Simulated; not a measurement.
# K2Sb2O6, PBE: a self-consistent calculation at fixed positions

Program: an electronic-structure code (development build), plane waves with its own PAW datasets. The cell matches entry 1010566 of the Crystallography Open Database, at 1.027 times its volume per atom.

## Input

Lengths are in Å, energies in eV and positions fractional. Keys for the starting density, mixing and convergence are left out.

```yaml
crystal:
  lattice:
    - [2.127592, -4.972421, 0.0]
    - [2.127592, -2.031034, -4.538713]
    - [4.74677, 4.972421, 0.0]
  atoms:
    - { symbol: K, position: [0.712, 0.644, 0.068] }
    - { symbol: K, position: [0.288, 0.356, 0.932] }
    - { symbol: Sb, position: [0.322, 0.839, 0.483] }
    - { symbol: Sb, position: [0.678, 0.161, 0.517] }
    - { symbol: O, position: [0.75, 0.77, 0.66] }
    - { symbol: O, position: [0.14, 0.09, 0.66] }
    - { symbol: O, position: [0.43, 0.48, 0.66] }
    - { symbol: O, position: [0.25, 0.23, 0.34] }
    - { symbol: O, position: [0.86, 0.91, 0.34] }
    - { symbol: O, position: [0.57, 0.52, 0.34] }
kpoints:
  mp_grid: { grid: [4, 4, 3], shift: [0.0, 0.0, 0.5] }
magnetization:
  spin_polarized: false
scf:
  occupations: { method: fermi_dirac, width: 0.0239 }
  lower_state_search: "off"
hamiltonian:
  pseudopotentials: { kind: paw }
  xc: pbe
basis:
  ecutwfc: 420
```

## Result

- Free energy: -19447.9772 eV per cell, -1944.7977 eV per atom (its zero depends on the PAW datasets)
- Energy extrapolated to zero smearing: -19447.9772 eV per cell
- Valence electrons: 84
- k-points at the start of the run: 26
- Spin: not polarised

Electrons near each atom are the smooth valence density's integral over a sphere (radii in Å: K 1.40, Sb 1.40, O 0.95). The spheres may overlap, only waves up to 11 Å⁻¹ are summed, and the values aren't ionic charges.

| Atom | Electrons |
|---|---|
| K 1 | 7.92 |
| K 2 | 7.92 |
| Sb 3 | 13.71 |
| Sb 4 | 13.71 |
| O 5 | 5.71 |
| O 6 | 5.71 |
| O 7 | 5.71 |
| O 8 | 5.71 |
| O 9 | 5.71 |
| O 10 | 5.71 |

Long-wave Fourier components of the smooth valence density, as its integral over the cell times exp(-iG·r), in electrons:

| h k l | d, Å | Re | Im |
|---|---|---|---|
| 0 0 1 | 6.124 | -29.8 | 0.00 |
| 0 1 0 | 4.539 | 3.23 | 0.00 |
| 1 1 0 | 4.539 | 3.23 | 0.00 |
| 1 0 -1 | 4.539 | 3.23 | 0.00 |
| 0 1 1 | 4.173 | -15.3 | 0.00 |
| 1 0 0 | 4.173 | -15.3 | 0.00 |
| 1 1 -1 | 4.173 | -15.3 | 0.00 |
| 0 1 -1 | 3.280 | -18.3 | 0.00 |
| 1 0 -2 | 3.280 | -18.3 | 0.00 |
| 1 1 1 | 3.280 | -18.3 | 0.00 |
| 0 0 2 | 3.062 | 12.3 | 0.00 |
| 0 1 2 | 2.891 | 10.1 | 0.00 |
| 1 0 1 | 2.891 | 10.1 | 0.00 |
| 1 1 -2 | 2.891 | 10.1 | 0.00 |

This state isn't known to be the ground state.
